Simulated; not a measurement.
# N2Ag2H8F2S2Ho2, PBE: a self-consistent calculation at fixed positions

Program: an electronic-structure code (development build), plane waves with its own PAW datasets. The cell is a stack of two films. It was generated, and needn't be a real material.

## Input

Lengths are in Å, energies in eV and positions fractional. Keys for the starting density, mixing and convergence are left out.

```yaml
crystal:
  lattice:
    - [5.912331, -0.006827, -0.010937]
    - [0.005996, -5.264563, 0.012569]
    - [-0.012124, -0.015866, 6.485022]
  atoms:
    - { symbol: "N", position: [0.905625, 0.418827, 0.159149] }
    - { symbol: "N", position: [0.397031, 0.929043, 0.158743] }
    - { symbol: Ag, position: [0.400251, 0.42426, 0.399014] }
    - { symbol: Ag, position: [0.901866, 0.926524, 0.428464] }
    - { symbol: H, position: [0.046911, 0.42298, 0.232514] }
    - { symbol: H, position: [0.400897, 0.77048, 0.232214] }
    - { symbol: H, position: [0.754858, 0.423909, 0.233536] }
    - { symbol: H, position: [0.39246, 0.070503, 0.235763] }
    - { symbol: H, position: [0.246605, 0.916892, 0.088941] }
    - { symbol: H, position: [0.897425, 0.278243, 0.08512] }
    - { symbol: H, position: [0.546935, 0.928809, 0.079816] }
    - { symbol: H, position: [0.896125, 0.568406, 0.082347] }
    - { symbol: F, position: [0.963353, 0.261904, 0.657504] }
    - { symbol: F, position: [0.966117, 0.766734, 0.658059] }
    - { symbol: S, position: [0.601945, 0.021615, 0.86655] }
    - { symbol: S, position: [0.317657, 0.514797, 0.878302] }
    - { symbol: Ho, position: [0.188561, 0.018628, 0.869001] }
    - { symbol: Ho, position: [0.733137, 0.513857, 0.874691] }
kpoints:
  mp_grid: { grid: [3, 4, 3], shift: [0.0, 0.0, 0.0] }
magnetization:
  spin_polarized: false
scf:
  occupations: { method: fermi_dirac }
  lower_state_search: "off"
hamiltonian:
  pseudopotentials: { kind: paw }
  xc: pbe
basis:
  ecutwfc: 420
```

## Result

- Free energy: -42124.6049 eV per cell, -2340.2558 eV per atom (its zero depends on the PAW datasets)
- Energy extrapolated to zero smearing: -42123.9658 eV per cell
- Valence electrons: 124
- k-points at the start of the run: 19
- Spin: not polarised

Electrons near each atom are the smooth valence density's integral over a sphere (radii in Å: N 1.02, Ag 1.40, H 0.66, F 0.96, S 1.32, Ho 1.40). The spheres may overlap, only waves up to 11 Å⁻¹ are summed, and the values aren't ionic charges.

| Atom | Electrons |
|---|---|
| N 1 | 6.06 |
| N 2 | 6.01 |
| Ag 3 | 17.99 |
| Ag 4 | 18.56 |
| H 5 | 1.05 |
| H 6 | 1.09 |
| H 7 | 0.96 |
| H 8 | 1.23 |
| H 9 | 1.15 |
| H 10 | 1.27 |
| H 11 | 1.07 |
| H 12 | 1.23 |
| F 13 | 6.71 |
| F 14 | 6.89 |
| S 15 | 5.70 |
| S 16 | 5.45 |
| Ho 17 | 19.42 |
| Ho 18 | 19.38 |

Long-wave Fourier components of the smooth valence density, as its integral over the cell times exp(-iG·r), in electrons:

| h k l | d, Å | Re | Im |
|---|---|---|---|
| 0 0 1 | 6.485 | 4.58 | 15.0 |
| 1 0 0 | 5.912 | 11.9 | 2.19 |
| 0 1 0 | 5.264 | 0.32 | -1.20 |
| 1 0 -1 | 4.377 | -4.26 | -13.9 |
| 1 0 1 | 4.361 | -11.9 | 9.92 |
| 0 1 1 | 4.097 | -2.47 | 2.24 |
| 0 1 -1 | 4.078 | -0.79 | -3.49 |
| 1 1 0 | 3.936 | 12.7 | -8.75 |
| 1 -1 0 | 3.927 | 26.7 | -21.0 |
| 1 -1 -1 | 3.368 | -39.8 | -20.3 |
| 1 1 1 | 3.367 | 11.1 | -42.0 |
| 1 1 -1 | 3.363 | -32.9 | -41.7 |
| 1 -1 1 | 3.350 | -5.67 | -20.1 |
| 0 0 2 | 3.243 | 2.36 | 38.5 |

This state isn't known to be the ground state.
